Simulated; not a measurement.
# Au3S3Br3, PBE: a self-consistent calculation at fixed positions

Program: an electronic-structure code (development build), plane waves with its own PAW datasets. The system is an isolated atom, molecule or cluster in a periodic box.

## Input

Lengths are in Å, energies in eV and positions fractional. Keys for the starting density, mixing and convergence are left out.

```yaml
crystal:
  lattice:
    - [12.132264, 0.0, 0.0]
    - [0.0, 15.352849, 0.0]
    - [0.0, 0.0, 13.047983]
  atoms:
    - { symbol: Au, position: [0.385908537, 0.396753927, 0.447022112], spin: 0.1111 }
    - { symbol: S, position: [0.442774274, 0.267156405, 0.481562845], spin: 0.1111 }
    - { symbol: Br, position: [0.32971606, 0.540886043, 0.39352101], spin: 0.1111 }
    - { symbol: Br, position: [0.627244168, 0.463024151, 0.408914732], spin: 0.1111 }
    - { symbol: Au, position: [0.568075252, 0.601518682, 0.360250255], spin: 0.1111 }
    - { symbol: S, position: [0.513412545, 0.732843595, 0.314962423], spin: 0.1111 }
    - { symbol: Au, position: [0.613043108, 0.511203994, 0.639319672], spin: 0.1111 }
    - { symbol: Br, position: [0.565617511, 0.645242291, 0.578561257], spin: 0.1111 }
    - { symbol: S, position: [0.67028394, 0.374450393, 0.685037577], spin: 0.1111 }
kpoints:
  mp_grid: { grid: [1, 1, 1], shift: [0.0, 0.0, 0.0] }
magnetization:
  spin_polarized: true
scf:
  occupations: { method: fermi_dirac }
hamiltonian:
  pseudopotentials: { kind: paw }
  xc: pbe
basis:
  ecutwfc: 420
total_charge: 1
```

## Result

- Free energy: -50493.0437 eV per cell, -5610.3382 eV per atom (its zero depends on the PAW datasets)
- Energy extrapolated to zero smearing: -50492.9498 eV per cell
- Valence electrons: 95
- k-points at the start of the run: 1
- Spin: collinear
- Total spin moment of the cell: about 1.4 μB

Electrons near each atom are the smooth valence density's integral over a sphere (radii in Å: Au 1.40, S 1.32, Br 1.40). The spheres may overlap, only waves up to 11 Å⁻¹ are summed, and the values aren't ionic charges. The spin moments are the program's own, from other spheres that don't overlap.

| Atom | Electrons | Spin moment, μB |
|---|---|---|
| Au 1 | 17.89 | 0.27 |
| S 2 | 5.09 | 0.74 |
| Br 3 | 6.00 | -0.01 |
| Br 4 | 6.09 | -0.09 |
| Au 5 | 17.89 | -0.31 |
| S 6 | 5.02 | -0.80 |
| Au 7 | 17.88 | 0.21 |
| Br 8 | 6.12 | -0.02 |
| S 9 | 4.93 | 0.85 |

Long-wave Fourier components of the smooth valence density, as its integral over the cell times exp(-iG·r), in electrons:

| h k l | d, Å | Re | Im |
|---|---|---|---|
| 0 1 0 | 15.353 | -70.4 | 2.55 |
| 0 0 1 | 13.048 | -67.5 | -11.2 |
| 1 0 0 | 12.132 | -71.4 | 12.4 |
| 0 1 1 | 9.942 | 59.5 | 7.35 |
| 0 1 -1 | 9.942 | 40.9 | -1.63 |
| 1 1 0 | 9.519 | 40.3 | -17.2 |
| 1 -1 0 | 9.519 | 62.1 | -6.67 |
| 1 0 1 | 8.885 | 37.5 | 8.09 |
| 1 0 -1 | 8.885 | 64.0 | -14.0 |
| 1 1 1 | 7.690 | -22.1 | 5.32 |
| 1 1 -1 | 7.690 | -30.5 | 1.82 |
| 1 -1 1 | 7.690 | -27.6 | -5.68 |
| 1 -1 -1 | 7.690 | -66.1 | 15.6 |
| 0 2 0 | 7.676 | 26.3 | -3.31 |

This state isn't known to be the ground state.
